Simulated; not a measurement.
# Tl5I2O2, Hartree-Fock: a self-consistent calculation at fixed positions

Program: an electronic-structure code (development build), plane waves with its own PAW datasets. The cell is a crystal's, with a point defect. It was generated, and needn't be a real material.

## Input

Lengths are in Å, energies in eV and positions fractional. Keys for the starting density, mixing and convergence are left out.

```yaml
crystal:
  lattice:
    - [3.581979, 6.364017, 0.045945]
    - [-3.683301, 6.422515, 0.036038]
    - [0.008816, 0.042122, 6.570565]
  atoms:
    - { symbol: Tl, position: [0.154559, 0.16355, 0.247999] }
    - { symbol: Tl, position: [0.840421, 0.319762, 0.752245] }
    - { symbol: Tl, position: [0.685025, 0.162664, 0.252683] }
    - { symbol: Tl, position: [0.157158, 0.676054, 0.25003] }
    - { symbol: Tl, position: [0.320231, 0.837875, 0.744969] }
    - { symbol: I, position: [0.670636, 0.669135, 0.252053] }
    - { symbol: I, position: [0.333837, 0.333735, 0.754767] }
    - { symbol: O, position: [0.998671, 0.998337, 0.995186] }
    - { symbol: O, position: [0.006044, 0.993105, 0.493934] }
kpoints:
  mp_grid: { grid: [2, 2, 2], shift: [0, 0, 0] }
magnetization:
  spin_polarized: false
scf:
  occupations: { method: cold, width: 0.1252 }
hamiltonian:
  pseudopotentials: { kind: paw }
  xc: hf
total_charge: -2
basis:
  ecutwfc: 420
```

## Result

The hybrid ran on the mesh above. Its free energy and density were then corrected to a 3×3×3 mesh, by adding the change that a PBE run showed between the two meshes.

- Free energy: -72559.1463 eV per cell, -8062.1274 eV per atom (its zero depends on the PAW datasets)
- Valence electrons: 113
- k-points at the start of the run: 8
- Spin: not polarised

Electrons near each atom are the smooth valence density's integral over a sphere (radii in Å: Tl 1.40, I 1.40, O 0.95). The spheres may overlap, only waves up to 11 Å⁻¹ are summed, and the values aren't ionic charges.

| Atom | Electrons |
|---|---|
| Tl 1 | 11.19 |
| Tl 2 | 11.16 |
| Tl 3 | 11.19 |
| Tl 4 | 11.17 |
| Tl 5 | 11.17 |
| I 6 | 15.18 |
| I 7 | 15.17 |
| O 8 | 5.65 |
| O 9 | 5.65 |

Long-wave Fourier components of the smooth valence density, as its integral over the cell times exp(-iG·r), in electrons:

| h k l | d, Å | Re | Im |
|---|---|---|---|
| 0 0 1 | 6.570 | 0.02 | -11.1 |
| 1 1 0 | 6.392 | 15.4 | -9.41 |
| 0 1 0 | 6.360 | 4.43 | -9.17 |
| 1 0 0 | 6.273 | 5.99 | -8.73 |
| 1 1 1 | 4.611 | 0.39 | 5.09 |
| 0 1 1 | 4.579 | 15.4 | -5.92 |
| 0 1 -1 | 4.561 | -16.0 | 3.87 |
| 1 0 1 | 4.557 | 16.9 | -6.19 |
| 1 1 -1 | 4.552 | -1.03 | -4.11 |
| 1 0 -1 | 4.517 | -16.3 | 5.95 |
| 1 2 0 | 3.702 | 26.0 | -2.01 |
| 2 1 0 | 3.650 | 26.2 | -1.09 |
| 1 -1 0 | 3.632 | 9.53 | 0.26 |
| 0 0 2 | 3.285 | -49.9 | 1.39 |

This state isn't known to be the ground state.
